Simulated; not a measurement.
# Bi4Pd2O8, PBE: a self-consistent calculation at fixed positions

Program: an electronic-structure code (development build), plane waves with its own PAW datasets. The cell matches entry 2002219 of the Crystallography Open Database, at 0.994 times its volume per atom.

## Input

Lengths are in Å, energies in eV and positions fractional. Keys for the starting density, mixing and convergence are left out.

```yaml
crystal:
  lattice:
    - [0.0, 0.0, 5.897761]
    - [4.303299, -4.303299, 2.94888]
    - [4.303299, 4.303299, -2.94888]
  atoms:
    - { symbol: Bi, position: [0.3222, 0.8556, 0.5] }
    - { symbol: Bi, position: [0.1778, 0.5, 0.8556] }
    - { symbol: Bi, position: [0.6778, 0.1444, 0.5] }
    - { symbol: Bi, position: [0.8222, 0.5, 0.1444] }
    - { symbol: Pd, position: [0.1699, 0.0, 0.0] }
    - { symbol: Pd, position: [0.6699, 0.0, 0.0] }
    - { symbol: O, position: [0.248, 0.112, 0.308] }
    - { symbol: O, position: [0.36, 0.692, 0.112] }
    - { symbol: O, position: [0.052, 0.888, 0.692] }
    - { symbol: O, position: [0.94, 0.308, 0.888] }
    - { symbol: O, position: [0.748, 0.692, 0.888] }
    - { symbol: O, position: [0.86, 0.888, 0.308] }
    - { symbol: O, position: [0.552, 0.308, 0.112] }
    - { symbol: O, position: [0.44, 0.112, 0.692] }
kpoints:
  mp_grid: { grid: [4, 3, 3], shift: [0.0, 0.0, 0.0] }
magnetization:
  spin_polarized: false
scf:
  occupations: { method: fermi_dirac }
  lower_state_search: "off"
hamiltonian:
  pseudopotentials: { kind: paw }
  xc: pbe
basis:
  ecutwfc: 420
```

## Result

- Free energy: -68062.8954 eV per cell, -4861.6354 eV per atom (its zero depends on the PAW datasets)
- Energy extrapolated to zero smearing: -68062.8669 eV per cell
- Valence electrons: 144
- k-points at the start of the run: 14
- Spin: not polarised

Electrons near each atom are the smooth valence density's integral over a sphere (radii in Å: Bi 1.40, Pd 1.40, O 0.95). The spheres may overlap, only waves up to 11 Å⁻¹ are summed, and the values aren't ionic charges.

| Atom | Electrons |
|---|---|
| Bi 1 | 12.78 |
| Bi 2 | 12.78 |
| Bi 3 | 12.78 |
| Bi 4 | 12.78 |
| Pd 5 | 17.77 |
| Pd 6 | 17.77 |
| O 7 | 5.67 |
| O 8 | 5.67 |
| O 9 | 5.67 |
| O 10 | 5.67 |
| O 11 | 5.67 |
| O 12 | 5.67 |
| O 13 | 5.67 |
| O 14 | 5.67 |

Long-wave Fourier components of the smooth valence density, as the integral over the cell of the density times exp(-iG·r), in electrons:

| h k l | d, Å | Re | Im |
|---|---|---|---|
| 0 0 1 | 6.086 | 31.7 | 0.00 |
| 0 1 0 | 6.086 | 31.7 | 0.00 |
| 0 1 -1 | 4.303 | -8.46 | 0.00 |
| 0 1 1 | 4.303 | -8.46 | 0.00 |
| 1 1 -2 | 3.223 | 16.9 | 9.74 |
| 1 0 -2 | 3.223 | -16.9 | -9.74 |
| 1 2 -1 | 3.223 | -16.9 | -9.74 |
| 1 0 1 | 3.223 | 16.9 | 9.74 |
| 1 1 1 | 3.223 | -16.9 | -9.74 |
| 1 2 0 | 3.223 | 16.9 | 9.74 |
| 1 -1 0 | 3.223 | -16.9 | -9.74 |
| 1 -1 -1 | 3.223 | 16.9 | 9.74 |
| 0 0 2 | 3.043 | 24.8 | 0.00 |
| 0 2 0 | 3.043 | 24.8 | 0.00 |

This state isn't known to be the ground state.
